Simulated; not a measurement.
# Sn3Rh3Er3, PBE: a self-consistent calculation at fixed positions

Program: an electronic-structure code (development build), plane waves with its own PAW datasets. The cell matches entry 7222607 of the Crystallography Open Database, at 1.008 times its volume per atom.

## Input

Lengths are in Å, energies in eV and positions fractional. Keys for the starting density, mixing and convergence are left out.

```yaml
crystal:
  lattice:
    - [7.553038, 0.0, 0.0]
    - [-3.776519, 6.541123, 0.0]
    - [0.0, 0.0, 3.7315]
  atoms:
    - { symbol: Sn, position: [0.2642, 0.0, 0.5] }
    - { symbol: Sn, position: [0.7358, 0.7358, 0.5] }
    - { symbol: Sn, position: [0.0, 0.2642, 0.5] }
    - { symbol: Rh, position: [0.6667, 0.3333, 0.5] }
    - { symbol: Rh, position: [0.3333, 0.6667, 0.5] }
    - { symbol: Er, position: [0.59722, 0.0, 0.0] }
    - { symbol: Er, position: [0.40278, 0.40278, 0.0] }
    - { symbol: Er, position: [0.0, 0.59722, 0.0] }
    - { symbol: Rh, position: [0.0, 0.0, 0.0] }
kpoints:
  mp_grid: { grid: [3, 3, 5], shift: [0.0, 0.0, 0.5] }
magnetization:
  spin_polarized: false
scf:
  occupations: { method: fermi_dirac }
  lower_state_search: "off"
hamiltonian:
  pseudopotentials: { kind: paw }
  xc: pbe
basis:
  ecutwfc: 420
```

## Result

- Free energy: -73546.4613 eV per cell, -8171.8290 eV per atom (its zero depends on the PAW datasets)
- Energy extrapolated to zero smearing: -73545.6203 eV per cell
- Valence electrons: 159
- k-points at the start of the run: 12
- Spin: not polarised

Electrons near each atom are the smooth valence density's integral over a sphere (radii in Å: Sn 1.40, Rh 1.40, Er 1.40). The spheres may overlap, only waves up to 11 Å⁻¹ are summed, and the values aren't ionic charges.

| Atom | Electrons |
|---|---|
| Sn 1 | 12.41 |
| Sn 2 | 12.41 |
| Sn 3 | 12.41 |
| Rh 4 | 16.30 |
| Rh 5 | 16.30 |
| Er 6 | 20.09 |
| Er 7 | 20.09 |
| Er 8 | 20.09 |
| Rh 9 | 16.42 |

Long-wave Fourier components of the smooth valence density, as its integral over the cell times exp(-iG·r), in electrons:

| h k l | d, Å | Re | Im |
|---|---|---|---|
| 1 0 0 | 6.541 | -2.59 | 0.00 |
| 0 1 0 | 6.541 | -2.59 | 0.00 |
| 1 -1 0 | 6.541 | -2.60 | 0.00 |
| 1 1 0 | 3.776 | 5.21 | 13.5 |
| 2 -1 0 | 3.776 | 5.21 | -13.5 |
| 1 -2 0 | 3.776 | 5.21 | 13.5 |
| 0 0 1 | 3.732 | 7.91 | 0.00 |
| 2 0 0 | 3.271 | 17.3 | 0.00 |
| 0 2 0 | 3.271 | 17.3 | 0.00 |
| 2 -2 0 | 3.271 | 17.4 | 0.00 |
| 1 0 1 | 3.241 | 6.04 | 0.00 |
| 1 0 -1 | 3.241 | 6.04 | 0.00 |
| 0 1 1 | 3.241 | 6.04 | 0.00 |
| 0 1 -1 | 3.241 | 6.04 | 0.00 |

This state isn't known to be the ground state.
